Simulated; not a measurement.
# YRbSe2, PBE with spin-orbit coupling: a self-consistent calculation at fixed positions

Program: an electronic-structure code (development build), plane waves with its own PAW datasets. The cell is a known structure type with other elements put in, at an estimated volume. It was generated, and needn't be a real material.

## Input

Lengths are in Å, energies in eV and positions fractional. Keys for the starting density, mixing and convergence are left out.

```yaml
crystal:
  lattice:
    - [4.131896, 0.0, 0.0]
    - [-2.065948, 3.578334, 0.0]
    - [-2.065948, 1.192778, 7.77351]
  atoms:
    - { symbol: "Y", position: [0.5, 0.5, 0.5] }
    - { symbol: Rb, position: [0.0, 0.0, 0.0] }
    - { symbol: Se, position: [0.2309, 0.7691, 0.6927] }
    - { symbol: Se, position: [0.7691, 0.2309, 0.3073] }
kpoints:
  mp_grid: { grid: [5, 5, 3], shift: [0.5, 0.5, 0.5] }
magnetization:
  noncollinear: true
  spin_orbit: true
scf:
  occupations: { method: fermi_dirac, width: 0.0463 }
hamiltonian:
  pseudopotentials: { kind: paw_fr }
  xc: pbe
basis:
  ecutwfc: 420
```

## Result

- Free energy: -18062.6430 eV per cell, -4515.6608 eV per atom (its zero depends on the PAW datasets)
- Energy extrapolated to zero smearing: -18062.6430 eV per cell
- Valence electrons: 52
- k-points at the start of the run: 24
- Spin: spinor wavefunctions, with every site's spin moment under 0.01 μB

Electrons near each atom are the smooth valence density's integral over a sphere (radii in Å: Y 1.40, Rb 1.40, Se 1.40). The spheres may overlap, only waves up to 11 Å⁻¹ are summed, and the values aren't ionic charges.

| Atom | Electrons |
|---|---|
| Y 1 | 8.86 |
| Rb 2 | 7.49 |
| Se 3 | 15.17 |
| Se 4 | 15.17 |

Long-wave Fourier components of the smooth valence density, as its integral over the cell times exp(-iG·r), in electrons:

| h k l | d, Å | Re | Im |
|---|---|---|---|
| 0 0 1 | 7.774 | -12.4 | 0.00 |
| 0 0 2 | 3.887 | -6.95 | 0.00 |
| 0 1 0 | 3.537 | 1.79 | 0.00 |
| 1 0 0 | 3.537 | 1.79 | 0.00 |
| 1 -1 -1 | 3.537 | 1.79 | 0.00 |
| 0 1 1 | 3.421 | -12.2 | 0.00 |
| 1 0 -1 | 3.421 | -12.2 | 0.00 |
| 1 -1 0 | 3.421 | -12.2 | 0.00 |
| 0 1 -1 | 3.050 | 29.3 | 0.00 |
| 1 -1 -2 | 3.050 | 29.3 | 0.00 |
| 1 0 1 | 3.050 | 29.3 | 0.00 |
| 0 1 2 | 2.839 | 10.9 | 0.00 |
| 1 0 -2 | 2.839 | 10.9 | 0.00 |
| 1 -1 1 | 2.839 | 10.9 | 0.00 |

This state isn't known to be the ground state.
